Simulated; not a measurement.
# Tl2Se4Bi2, r2SCAN: a self-consistent calculation at fixed positions

Program: an electronic-structure code (development build), plane waves with its own PAW datasets. The cell is a known structure type with other elements put in, at an estimated volume. It was generated, and needn't be a real material.

## Input

Lengths are in Å, energies in eV and positions fractional. Keys for the starting density, mixing and convergence are left out.

```yaml
crystal:
  lattice:
    - [0.0, 0.0, 6.605992]
    - [4.246112, -4.246112, 3.302996]
    - [4.246112, 4.246112, -3.302996]
  atoms:
    - { symbol: Tl, position: [0.25, 0.0, 0.0] }
    - { symbol: Tl, position: [0.75, 0.0, 0.0] }
    - { symbol: Se, position: [0.6667, 0.5, 0.8334] }
    - { symbol: Se, position: [0.1667, 0.1666, 0.5] }
    - { symbol: Se, position: [0.3333, 0.5, 0.1666] }
    - { symbol: Se, position: [0.8333, 0.8334, 0.5] }
    - { symbol: Bi, position: [0.75, 0.5, 0.5] }
    - { symbol: Bi, position: [0.25, 0.5, 0.5] }
kpoints:
  mp_grid: { grid: [4, 3, 3], shift: [0.0, 0.5, 0.5] }
magnetization:
  spin_polarized: false
scf:
  occupations: { method: fermi_dirac }
  lower_state_search: "off"
hamiltonian:
  pseudopotentials: { kind: paw }
  xc: r2scan
basis:
  ecutwfc: 500
```

## Result

- Free energy: -69652.0692 eV per cell, -8706.5087 eV per atom (its zero depends on the PAW datasets)
- Energy extrapolated to zero smearing: -69652.0429 eV per cell
- Valence electrons: 120
- k-points at the start of the run: 14
- Spin: not polarised

Electrons near each atom are the smooth valence density's integral over a sphere (radii in Å: Tl 1.40, Se 1.40, Bi 1.40). The spheres may overlap, only waves up to 11 Å⁻¹ are summed, and the values aren't ionic charges.

| Atom | Electrons |
|---|---|
| Tl 1 | 11.15 |
| Tl 2 | 11.15 |
| Se 3 | 15.10 |
| Se 4 | 15.10 |
| Se 5 | 15.10 |
| Se 6 | 15.10 |
| Bi 7 | 13.01 |
| Bi 8 | 13.01 |

Long-wave Fourier components of the smooth valence density, as the integral over the cell of the density times exp(-iG·r), in electrons:

| h k l | d, Å | Re | Im |
|---|---|---|---|
| 0 0 1 | 6.005 | -17.5 | 0.00 |
| 0 1 0 | 6.005 | -17.5 | 0.00 |
| 0 1 1 | 4.246 | 13.1 | 0.00 |
| 0 1 -1 | 4.246 | 13.1 | 0.00 |
| 2 1 -1 | 3.303 | 14.0 | 0.00 |
| 1 0 1 | 3.292 | -34.8 | 0.00 |
| 1 0 -2 | 3.292 | 34.8 | 0.00 |
| 1 1 1 | 3.292 | 34.8 | 0.00 |
| 1 1 -2 | 3.292 | -34.8 | 0.00 |
| 1 2 0 | 3.292 | -34.8 | 0.00 |
| 1 2 -1 | 3.292 | 34.8 | 0.00 |
| 1 -1 0 | 3.292 | 34.8 | 0.00 |
| 1 -1 -1 | 3.292 | -34.8 | 0.00 |
| 0 0 2 | 3.002 | 40.5 | 0.00 |

This state isn't known to be the ground state.
